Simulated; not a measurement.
# Ni4Si4, a composed functional: a self-consistent calculation at fixed positions

Program: an electronic-structure code (development build), plane waves with its own PAW datasets. The cell is strained, with displaced atoms. It was generated, and needn't be a real material.

## Input

Lengths are in Å, energies in eV and positions fractional. Keys for the starting density, mixing and convergence are left out.

```yaml
crystal:
  lattice:
    - [5.327055, 0.039929, -0.087371]
    - [0.025709, 3.462016, -0.068499]
    - [-0.094701, -0.115314, 5.547336]
  atoms:
    - { symbol: Ni, position: [0.976086, 0.258271, 0.217808] }
    - { symbol: Ni, position: [0.510724, 0.76374, 0.712054] }
    - { symbol: Ni, position: [0.46477, 0.268445, 0.261389] }
    - { symbol: Ni, position: [0.035712, 0.709772, 0.798235] }
    - { symbol: Si, position: [0.349501, 0.729083, 0.078011] }
    - { symbol: Si, position: [0.17887, 0.25251, 0.604001] }
    - { symbol: Si, position: [0.80686, 0.72631, 0.420452] }
    - { symbol: Si, position: [0.655929, 0.258574, 0.000798] }
kpoints:
  mp_grid: { grid: [2, 4, 2], shift: [0, 0, 0] }
magnetization:
  spin_polarized: false
scf:
  occupations: { method: fermi_dirac }
hamiltonian:
  pseudopotentials: { kind: paw }
  xc:
    exchange: pbe
    correlation: pbe
    exx: { coeff: 0.406, omega: 0.181 }
basis:
  ecutwfc: 420
```

## Result

The hybrid ran on the mesh above. Its free energy and density were then corrected to a 4×5×3 mesh, by adding the change that a PBE run showed between the two meshes.

- Free energy: -25892.2760 eV per cell, -3236.5345 eV per atom (its zero depends on the PAW datasets)
- Valence electrons: 88
- k-points at the start of the run: 12
- Spin: not polarised

Electrons near each atom are the smooth valence density's integral over a sphere (radii in Å: Ni 1.38, Si 1.40). The spheres may overlap, only waves up to 11 Å⁻¹ are summed, and the values aren't ionic charges.

| Atom | Electrons |
|---|---|
| Ni 1 | 18.29 |
| Ni 2 | 18.07 |
| Ni 3 | 18.85 |
| Ni 4 | 18.19 |
| Si 5 | 4.25 |
| Si 6 | 3.74 |
| Si 7 | 3.59 |
| Si 8 | 4.93 |

Long-wave Fourier components of the smooth valence density, as its integral over the cell times exp(-iG·r), in electrons:

| h k l | d, Å | Re | Im |
|---|---|---|---|
| 0 0 1 | 5.542 | 3.78 | -1.77 |
| 1 0 0 | 5.324 | -1.15 | -3.54 |
| 1 0 -1 | 3.904 | 6.51 | -0.73 |
| 1 0 1 | 3.778 | 11.1 | -0.40 |
| 0 1 0 | 3.460 | -5.43 | -0.48 |
| 0 1 -1 | 2.989 | 50.0 | -1.61 |
| 1 1 0 | 2.920 | -2.60 | 0.00 |
| 0 1 1 | 2.883 | -51.9 | -0.97 |
| 1 -1 0 | 2.883 | -4.64 | 2.04 |
| 0 0 2 | 2.771 | -45.9 | -2.82 |
| 2 0 0 | 2.662 | 46.9 | 1.96 |
| 1 1 -1 | 2.640 | 2.39 | 6.08 |
| 1 -1 1 | 2.574 | -5.66 | -10.2 |
| 1 -1 -1 | 2.541 | -2.46 | 4.21 |

This state isn't known to be the ground state.
